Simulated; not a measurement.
# La2Bi2MgNiS5, a composed functional: a self-consistent calculation at fixed positions

Program: an electronic-structure code (development build), plane waves with its own PAW datasets. The cell is a stack of two films. It was generated, and needn't be a real material.

## Input

Lengths are in Å, energies in eV and positions fractional. Keys for the starting density, mixing and convergence are left out.

```yaml
crystal:
  lattice:
    - [4.458521, -0.006334, 0.005118]
    - [-2.22236, -4.830562, -0.080338]
    - [0.015893, 0.221735, 13.791941]
  atoms:
    - { symbol: La, position: [0.708145, 0.151517, 0.211735] }
    - { symbol: La, position: [0.982519, 0.78466, 0.441351] }
    - { symbol: Bi, position: [0.02494, 0.79924, 0.062178] }
    - { symbol: Bi, position: [0.337107, 0.503957, 0.322768] }
    - { symbol: Mg, position: [0.089221, 0.705564, 0.880177] }
    - { symbol: Ni, position: [0.743461, 0.139856, 0.663928] }
    - { symbol: S, position: [0.909864, 0.440917, 0.749473] }
    - { symbol: S, position: [0.620385, 0.887811, 0.563423] }
    - { symbol: S, position: [0.239714, 0.107209, 0.652943] }
    - { symbol: S, position: [0.631847, 0.864075, 0.777691] }
    - { symbol: S, position: [0.498807, 0.553665, 0.96752] }
kpoints:
  mp_grid: { grid: [5, 4, 2], shift: [0.0, 0.0, 0.0] }
magnetization:
  spin_polarized: false
scf:
  occupations: { method: fermi_dirac }
  lower_state_search: "off"
hamiltonian:
  pseudopotentials: { kind: paw }
  xc:
    exchange: { pbe: { weight: 1.0, kappa: 0.535, mu: 0.1934 } }
    correlation: pbe
basis:
  ecutwfc: 420
```

## Result

- Free energy: -49327.8450 eV per cell, -4484.3495 eV per atom (its zero depends on the PAW datasets)
- Energy extrapolated to zero smearing: -49327.7221 eV per cell
- Valence electrons: 110
- k-points at the start of the run: 22
- Spin: not polarised

Electrons near each atom are the smooth valence density's integral over a sphere (radii in Å: La 1.40, Bi 1.40, Mg 1.40, Ni 1.38, S 1.32). The spheres may overlap, only waves up to 11 Å⁻¹ are summed, and the values aren't ionic charges.

| Atom | Electrons |
|---|---|
| La 1 | 8.17 |
| La 2 | 8.29 |
| Bi 3 | 12.95 |
| Bi 4 | 13.10 |
| Mg 5 | 9.27 |
| Ni 6 | 19.43 |
| S 7 | 5.73 |
| S 8 | 5.99 |
| S 9 | 5.26 |
| S 10 | 5.25 |
| S 11 | 5.21 |

Long-wave Fourier components of the smooth valence density, as its integral over the cell times exp(-iG·r), in electrons:

| h k l | d, Å | Re | Im |
|---|---|---|---|
| 0 0 1 | 13.787 | -4.22 | 9.24 |
| 0 0 2 | 6.893 | -10.8 | -7.57 |
| 0 1 0 | 4.832 | 6.69 | 11.5 |
| 0 1 -1 | 4.606 | -13.0 | 1.51 |
| 0 0 3 | 4.596 | 22.2 | -2.05 |
| 0 1 1 | 4.515 | -2.03 | 28.4 |
| 1 0 0 | 4.053 | 9.52 | 10.5 |
| 1 -1 0 | 4.044 | -12.3 | 4.55 |
| 0 1 -2 | 4.018 | 20.1 | 50.7 |
| 1 0 -1 | 3.900 | 24.7 | -10.8 |
| 0 1 2 | 3.898 | -18.1 | -3.50 |
| 1 -1 1 | 3.897 | -2.02 | -31.4 |
| 1 0 1 | 3.877 | -6.05 | -4.21 |
| 1 -1 -1 | 3.864 | 2.97 | -0.53 |

This state isn't known to be the ground state.
